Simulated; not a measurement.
# LuO8Te2K3, r2SCAN: a self-consistent calculation at fixed positions

Program: an electronic-structure code (development build), plane waves with its own PAW datasets. The cell is a known structure type with other elements put in, at an estimated volume. It was generated, and needn't be a real material.

## Input

Lengths are in Å, energies in eV and positions fractional. Keys for the starting density, mixing and convergence are left out.

```yaml
crystal:
  lattice:
    - [6.218588, 0.0, 0.0]
    - [-3.109294, 5.385457, 0.0]
    - [0.0, 0.0, 8.048585]
  atoms:
    - { symbol: Lu, position: [0.0, 0.0, 0.5] }
    - { symbol: O, position: [0.6667, 0.3333, 0.036] }
    - { symbol: O, position: [0.3333, 0.6667, 0.964] }
    - { symbol: Te, position: [0.6667, 0.3333, 0.2541] }
    - { symbol: Te, position: [0.3333, 0.6667, 0.7459] }
    - { symbol: K, position: [0.0, 0.0, 0.0] }
    - { symbol: O, position: [0.3485, 0.1743, 0.3298] }
    - { symbol: O, position: [0.8257, 0.1742, 0.3298] }
    - { symbol: O, position: [0.8258, 0.6515, 0.3298] }
    - { symbol: O, position: [0.1743, 0.3485, 0.6702] }
    - { symbol: O, position: [0.1742, 0.8257, 0.6702] }
    - { symbol: O, position: [0.6515, 0.8258, 0.6702] }
    - { symbol: K, position: [0.6667, 0.3333, 0.7058] }
    - { symbol: K, position: [0.3333, 0.6667, 0.2942] }
kpoints:
  mp_grid: { grid: [4, 4, 3], shift: [0.0, 0.0, 0.5] }
magnetization:
  spin_polarized: false
scf:
  occupations: { method: gaussian, width: 0.0332 }
  lower_state_search: "off"
hamiltonian:
  pseudopotentials: { kind: paw }
  xc: r2scan
basis:
  ecutwfc: 500
```

## Result

- Free energy: -37910.7570 eV per cell, -2707.9112 eV per atom (its zero depends on the PAW datasets)
- Energy extrapolated to zero smearing: -37910.7548 eV per cell
- Valence electrons: 132
- k-points at the start of the run: 17
- Spin: not polarised

Electrons near each atom are the smooth valence density's integral over a sphere (radii in Å: Lu 1.40, O 0.95, Te 1.40, K 1.40). The spheres may overlap, only waves up to 11 Å⁻¹ are summed, and the values aren't ionic charges.

| Atom | Electrons |
|---|---|
| Lu 1 | 22.75 |
| O 2 | 5.78 |
| O 3 | 5.78 |
| Te 4 | 15.75 |
| Te 5 | 15.75 |
| K 6 | 7.77 |
| O 7 | 5.79 |
| O 8 | 5.79 |
| O 9 | 5.79 |
| O 10 | 5.79 |
| O 11 | 5.79 |
| O 12 | 5.79 |
| K 13 | 7.81 |
| K 14 | 7.81 |

Long-wave Fourier components of the smooth valence density, as its integral over the cell times exp(-iG·r), in electrons:

| h k l | d, Å | Re | Im |
|---|---|---|---|
| 0 0 1 | 8.049 | -25.7 | 0.00 |
| 1 0 0 | 5.386 | 6.78 | 0.00 |
| 0 1 0 | 5.386 | 6.78 | 0.00 |
| 1 -1 0 | 5.386 | 6.75 | 0.00 |
| 1 0 1 | 4.476 | 2.03 | 0.00 |
| 1 0 -1 | 4.476 | -39.5 | 0.00 |
| 0 1 1 | 4.476 | -39.5 | 0.00 |
| 0 1 -1 | 4.476 | 2.03 | 0.00 |
| 1 -1 1 | 4.476 | -39.5 | 0.00 |
| 1 -1 -1 | 4.476 | 2.02 | 0.00 |
| 0 0 2 | 4.024 | -14.4 | 0.00 |
| 1 0 2 | 3.224 | 31.2 | 0.00 |
| 1 0 -2 | 3.224 | 31.4 | 0.00 |
| 0 1 2 | 3.224 | 31.4 | 0.00 |

This state isn't known to be the ground state.
